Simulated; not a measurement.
# In2LiIr, r2SCAN: a self-consistent calculation at fixed positions

Program: an electronic-structure code (development build), plane waves with its own PAW datasets. The cell is a known structure type with other elements put in, then strained and with its atoms displaced. It was generated, and needn't be a real material.

## Input

Lengths are in Å, energies in eV and positions fractional. Keys for the starting density, mixing and convergence are left out.

```yaml
crystal:
  lattice:
    - [-0.055329, 3.03094, 3.373333]
    - [3.201942, 0.039967, 3.278037]
    - [3.24507, 2.978773, -0.003161]
  atoms:
    - { symbol: In, position: [0.251816, 0.244623, 0.23776] }
    - { symbol: In, position: [0.738991, 0.757958, 0.734032] }
    - { symbol: Li, position: [0.015864, 0.988338, 0.990259] }
    - { symbol: Ir, position: [0.484942, 0.514611, 0.506293] }
kpoints:
  mp_grid: { grid: [5, 5, 5], shift: [0.5, 0.0, 0.0] }
magnetization:
  spin_polarized: false
scf:
  occupations: { method: fermi_dirac, width: 0.1314 }
  lower_state_search: "off"
hamiltonian:
  pseudopotentials: { kind: paw }
  xc: r2scan
basis:
  ecutwfc: 500
```

## Result

- Free energy: -23378.8913 eV per cell, -5844.7228 eV per atom (its zero depends on the PAW datasets)
- Energy extrapolated to zero smearing: -23378.8544 eV per cell
- Valence electrons: 46
- k-points at the start of the run: 63
- Spin: not polarised

Electrons near each atom are the smooth valence density's integral over a sphere (radii in Å: In 1.40, Li 1.40, Ir 1.40). The spheres may overlap, only waves up to 11 Å⁻¹ are summed, and the values aren't ionic charges.

| Atom | Electrons |
|---|---|
| In 1 | 11.69 |
| In 2 | 11.68 |
| Li 3 | 2.96 |
| Ir 4 | 16.15 |

Long-wave Fourier components of the smooth valence density, as its integral over the cell times exp(-iG·r), in electrons:

| h k l | d, Å | Re | Im |
|---|---|---|---|
| 1 0 0 | 3.744 | -10.6 | -1.39 |
| 1 1 1 | 3.665 | -9.64 | 0.54 |
| 0 0 1 | 3.661 | -10.0 | 0.59 |
| 0 1 0 | 3.603 | -8.92 | 1.24 |
| 1 1 0 | 3.325 | -3.46 | -0.37 |
| 0 1 1 | 3.250 | -3.48 | -2.47 |
| 1 0 1 | 2.984 | -3.16 | -1.30 |
| 1 0 -1 | 2.360 | 20.7 | 0.03 |
| 1 2 1 | 2.290 | 19.9 | 0.41 |
| 2 1 1 | 2.254 | 19.5 | 1.83 |
| 1 -1 0 | 2.202 | 18.8 | 1.36 |
| 1 1 2 | 2.195 | 18.7 | 1.76 |
| 0 1 -1 | 2.189 | 18.8 | -1.36 |
| 2 1 0 | 2.014 | -3.83 | -0.72 |

This state isn't known to be the ground state.
